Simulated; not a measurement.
# ReSi3P4, revPBE0: a self-consistent calculation at fixed positions

Program: an electronic-structure code (development build), plane waves with its own PAW datasets. The cell is a known structure type with other elements put in, at an estimated volume. It was generated, and needn't be a real material.

## Input

Lengths are in Å, energies in eV and positions fractional. Keys for the starting density, mixing and convergence are left out.

```yaml
crystal:
  lattice:
    - [0.0, 5.177991, 0.0]
    - [5.177991, 0.0, 0.0]
    - [2.588996, 2.588996, -5.193245]
  atoms:
    - { symbol: Re, position: [0.0, 0.0, 0.0] }
    - { symbol: Si, position: [0.5, 0.5, 0.0] }
    - { symbol: P, position: [0.6386, 0.1242, 0.2372] }
    - { symbol: P, position: [0.8758, 0.8758, 0.7628] }
    - { symbol: P, position: [0.1242, 0.6386, 0.2372] }
    - { symbol: P, position: [0.3614, 0.3614, 0.7628] }
    - { symbol: Si, position: [0.25, 0.75, 0.5] }
    - { symbol: Si, position: [0.75, 0.25, 0.5] }
kpoints:
  mp_grid: { grid: [2, 2, 2], shift: [0, 0, 0] }
magnetization:
  spin_polarized: false
scf:
  occupations: { method: fermi_dirac }
hamiltonian:
  pseudopotentials: { kind: paw }
  xc: revpbe0
basis:
  ecutwfc: 420
```

## Result

The hybrid ran on the mesh above. Its free energy and density were then corrected to a 4×4×4 mesh, by adding the change that a revPBE run showed between the two meshes.

- Free energy: -15818.8696 eV per cell, -1977.3587 eV per atom (its zero depends on the PAW datasets)
- Valence electrons: 47
- k-points at the start of the run: 4
- Spin: not polarised

Electrons near each atom are the smooth valence density's integral over a sphere (radii in Å: Re 1.40, Si 1.40, P 1.39). The spheres may overlap, only waves up to 11 Å⁻¹ are summed, and the values aren't ionic charges.

| Atom | Electrons |
|---|---|
| Re 1 | 14.56 |
| Si 2 | 3.76 |
| P 3 | 5.24 |
| P 4 | 5.24 |
| P 5 | 5.24 |
| P 6 | 5.24 |
| Si 7 | 3.65 |
| Si 8 | 3.65 |

Long-wave Fourier components of the smooth valence density, as its integral over the cell times exp(-iG·r), in electrons:

| h k l | d, Å | Re | Im |
|---|---|---|---|
| 0 0 1 | 5.193 | 10.8 | 0.00 |
| 0 1 1 | 4.634 | 9.72 | 0.00 |
| 1 0 1 | 4.634 | 9.72 | 0.00 |
| 0 1 0 | 4.634 | 9.72 | 0.00 |
| 1 0 0 | 4.634 | 9.72 | 0.00 |
| 1 1 1 | 3.661 | 8.41 | 0.00 |
| 1 -1 0 | 3.661 | 8.41 | 0.00 |
| 1 1 0 | 2.992 | 11.4 | 7.08 |
| 1 1 2 | 2.992 | 11.4 | -7.08 |
| 1 -1 1 | 2.992 | 11.4 | 7.08 |
| 1 -1 -1 | 2.992 | 11.4 | -7.08 |
| 0 1 2 | 2.878 | 6.88 | 0.00 |
| 0 1 -1 | 2.878 | 6.88 | 0.00 |
| 1 0 2 | 2.878 | 6.88 | 0.00 |

This state isn't known to be the ground state.
